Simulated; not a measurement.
# P8Pr6, PBE: a self-consistent calculation at fixed positions

Program: an electronic-structure code (development build), plane waves with its own PAW datasets. The system is an isolated atom, molecule or cluster in a periodic box.

## Input

Lengths are in Å, energies in eV and positions fractional. Keys for the starting density, mixing and convergence are left out.

```yaml
crystal:
  lattice:
    - [13.949532, 0.0, 0.0]
    - [0.0, 13.949532, 0.0]
    - [0.0, 0.0, 13.949532]
  atoms:
    - { symbol: P, position: [0.5, 0.5, 0.5] }
    - { symbol: Pr, position: [0.712374558, 0.5, 0.5] }
    - { symbol: Pr, position: [0.5, 0.287625442, 0.5] }
    - { symbol: Pr, position: [0.287625442, 0.5, 0.5] }
    - { symbol: Pr, position: [0.5, 0.5, 0.712374558] }
    - { symbol: P, position: [0.5, 0.287625442, 0.712374558] }
    - { symbol: Pr, position: [0.5, 0.712374558, 0.5] }
    - { symbol: Pr, position: [0.5, 0.5, 0.287625442] }
    - { symbol: P, position: [0.287625442, 0.5, 0.287625442] }
    - { symbol: P, position: [0.287625442, 0.712374558, 0.5] }
    - { symbol: P, position: [0.712374558, 0.5, 0.712374558] }
    - { symbol: P, position: [0.287625442, 0.287625442, 0.5] }
    - { symbol: P, position: [0.5, 0.712374558, 0.287625442] }
    - { symbol: P, position: [0.712374558, 0.287625442, 0.5] }
kpoints:
  mp_grid: { grid: [1, 1, 1], shift: [0.0, 0.0, 0.0] }
magnetization:
  spin_polarized: false
scf:
  occupations: { method: fermi_dirac }
  lower_state_search: "off"
hamiltonian:
  pseudopotentials: { kind: paw }
  xc: pbe
basis:
  ecutwfc: 420
```

## Result

- Free energy: -47642.3618 eV per cell, -3403.0258 eV per atom (its zero depends on the PAW datasets)
- Energy extrapolated to zero smearing: -47640.8359 eV per cell
- Valence electrons: 118
- k-points at the start of the run: 1
- Spin: not polarised

Electrons near each atom are the smooth valence density's integral over a sphere (radii in Å: P 1.39, Pr 1.40). The spheres may overlap, only waves up to 11 Å⁻¹ are summed, and the values aren't ionic charges.

| Atom | Electrons |
|---|---|
| P 1 | 4.52 |
| Pr 2 | 10.37 |
| Pr 3 | 10.34 |
| Pr 4 | 10.34 |
| Pr 5 | 10.37 |
| P 6 | 4.05 |
| Pr 7 | 10.37 |
| Pr 8 | 10.37 |
| P 9 | 4.05 |
| P 10 | 4.07 |
| P 11 | 4.07 |
| P 12 | 4.06 |
| P 13 | 4.07 |
| P 14 | 4.07 |

Long-wave Fourier components of the smooth valence density, as its integral over the cell times exp(-iG·r), in electrons:

| h k l | d, Å | Re | Im |
|---|---|---|---|
| 0 0 1 | 13.950 | -78.8 | 0.00 |
| 0 1 0 | 13.950 | -74.9 | -4.92 |
| 1 0 0 | 13.950 | -74.9 | -4.92 |
| 0 1 1 | 9.864 | 54.4 | 4.70 |
| 0 1 -1 | 9.864 | 35.9 | 4.79 |
| 1 0 1 | 9.864 | 35.9 | 4.79 |
| 1 0 -1 | 9.864 | 54.4 | 4.70 |
| 1 1 0 | 9.864 | 48.9 | 2.01 |
| 1 -1 0 | 9.864 | 39.7 | 0.00 |
| 1 1 1 | 8.054 | -27.1 | -2.02 |
| 1 1 -1 | 8.054 | -27.1 | -2.02 |
| 1 -1 1 | 8.054 | -0.25 | 0.00 |
| 1 -1 -1 | 8.054 | -35.9 | 0.00 |
| 0 0 2 | 6.975 | 25.4 | 0.00 |

This state isn't known to be the ground state.
